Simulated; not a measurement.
# Mn4O8, PBE +U: a self-consistent calculation at fixed positions

Program: an electronic-structure code (development build), plane waves with its own PAW datasets. The cell is strained, with displaced atoms. It was generated, and needn't be a real material.

## Input

Lengths are in Å, energies in eV and positions fractional. Keys for the starting density, mixing and convergence are left out.

```yaml
crystal:
  lattice:
    - [4.613587, 0.108725, 0.021684]
    - [0.108725, 4.483806, -0.004998]
    - [0.028316, -0.006527, 5.727827]
  atoms:
    - { symbol: Mn, position: [0.997106, 0.991662, 0.991993] }
    - { symbol: Mn, position: [0.035357, 0.007309, 0.512456] }
    - { symbol: Mn, position: [0.478353, 0.539617, 0.277102] }
    - { symbol: Mn, position: [0.483199, 0.505917, 0.752924] }
    - { symbol: O, position: [0.32474, 0.316228, 0.035138] }
    - { symbol: O, position: [0.343013, 0.325278, 0.527289] }
    - { symbol: O, position: [0.16755, 0.748636, 0.260405] }
    - { symbol: O, position: [0.197437, 0.805277, 0.756526] }
    - { symbol: O, position: [0.712138, 0.682989, 0.012524] }
    - { symbol: O, position: [0.690104, 0.714832, 0.519358] }
    - { symbol: O, position: [0.805154, 0.216388, 0.250151] }
    - { symbol: O, position: [0.776503, 0.148845, 0.716862] }
kpoints:
  mp_grid: { grid: [4, 4, 3], shift: [0.0, 0.5, 0.5] }
magnetization:
  spin_polarized: false
scf:
  occupations: { method: fermi_dirac, width: 0.035 }
  lower_state_search: "off"
hamiltonian:
  pseudopotentials: { kind: paw }
  xc: pbe
  hubbard:
    projectors: all-electron-ortho-atomic
    sites:
      - { species: Mn, l: d, u_eff: 6.33 }
      - { species: O, l: p, u_eff: 1.89 }
basis:
  ecutwfc: 420
```

## Result

- Free energy: -20097.8178 eV per cell, -1674.8181 eV per atom (its zero depends on the PAW datasets)
- Energy extrapolated to zero smearing: -20097.7956 eV per cell
- Valence electrons: 108
- k-points at the start of the run: 24
- Spin: not polarised

Electrons near each atom are the smooth valence density's integral over a sphere (radii in Å: Mn 1.40, O 0.95). The spheres may overlap, only waves up to 11 Å⁻¹ are summed, and the values aren't ionic charges.

| Atom | Electrons |
|---|---|
| Mn 1 | 15.19 |
| Mn 2 | 15.61 |
| Mn 3 | 16.25 |
| Mn 4 | 16.07 |
| O 5 | 5.62 |
| O 6 | 5.83 |
| O 7 | 5.80 |
| O 8 | 5.86 |
| O 9 | 5.63 |
| O 10 | 5.63 |
| O 11 | 5.58 |
| O 12 | 5.71 |

Eigenvalues of the Hubbard occupation matrices (for one spin):

- Mn 1 3d: 0.13 0.22 0.30 0.95 0.98
- Mn 2 3d: 0.15 0.22 0.32 0.93 0.96
- Mn 3 3d: 0.28 0.32 0.42 0.56 0.99
- Mn 4 3d: 0.16 0.29 0.33 0.85 0.95
- O 5 2p: 0.77 0.81 0.85
- O 6 2p: 0.80 0.80 0.82
- O 7 2p: 0.77 0.82 0.84
- O 8 2p: 0.80 0.83 0.85
- O 9 2p: 0.76 0.83 0.85
- O 10 2p: 0.72 0.83 0.84
- O 11 2p: 0.76 0.80 0.86
- O 12 2p: 0.78 0.81 0.83

Long-wave Fourier components of the smooth valence density, as its integral over the cell times exp(-iG·r), in electrons:

| h k l | d, Å | Re | Im |
|---|---|---|---|
| 0 0 1 | 5.728 | -3.25 | 1.76 |
| 1 0 0 | 4.609 | -1.62 | -3.90 |
| 0 1 0 | 4.480 | -1.49 | 4.80 |
| 1 0 1 | 3.608 | 2.49 | 1.37 |
| 1 0 -1 | 3.574 | 3.07 | 2.59 |
| 0 1 -1 | 3.533 | -0.64 | -3.54 |
| 0 1 1 | 3.524 | 1.62 | 5.49 |
| 1 1 0 | 3.292 | 47.1 | 3.47 |
| 1 -1 0 | 3.139 | 44.3 | 2.99 |
| 0 0 2 | 2.864 | -0.02 | -2.73 |
| 1 1 1 | 2.861 | -4.13 | 4.05 |
| 1 1 -1 | 2.848 | -0.74 | 0.60 |
| 1 -1 1 | 2.762 | 1.66 | 1.98 |
| 1 -1 -1 | 2.743 | -2.67 | -4.04 |

A later search on this cell and these settings reached a state 4.6 meV per atom lower, so the state above isn't the ground state.
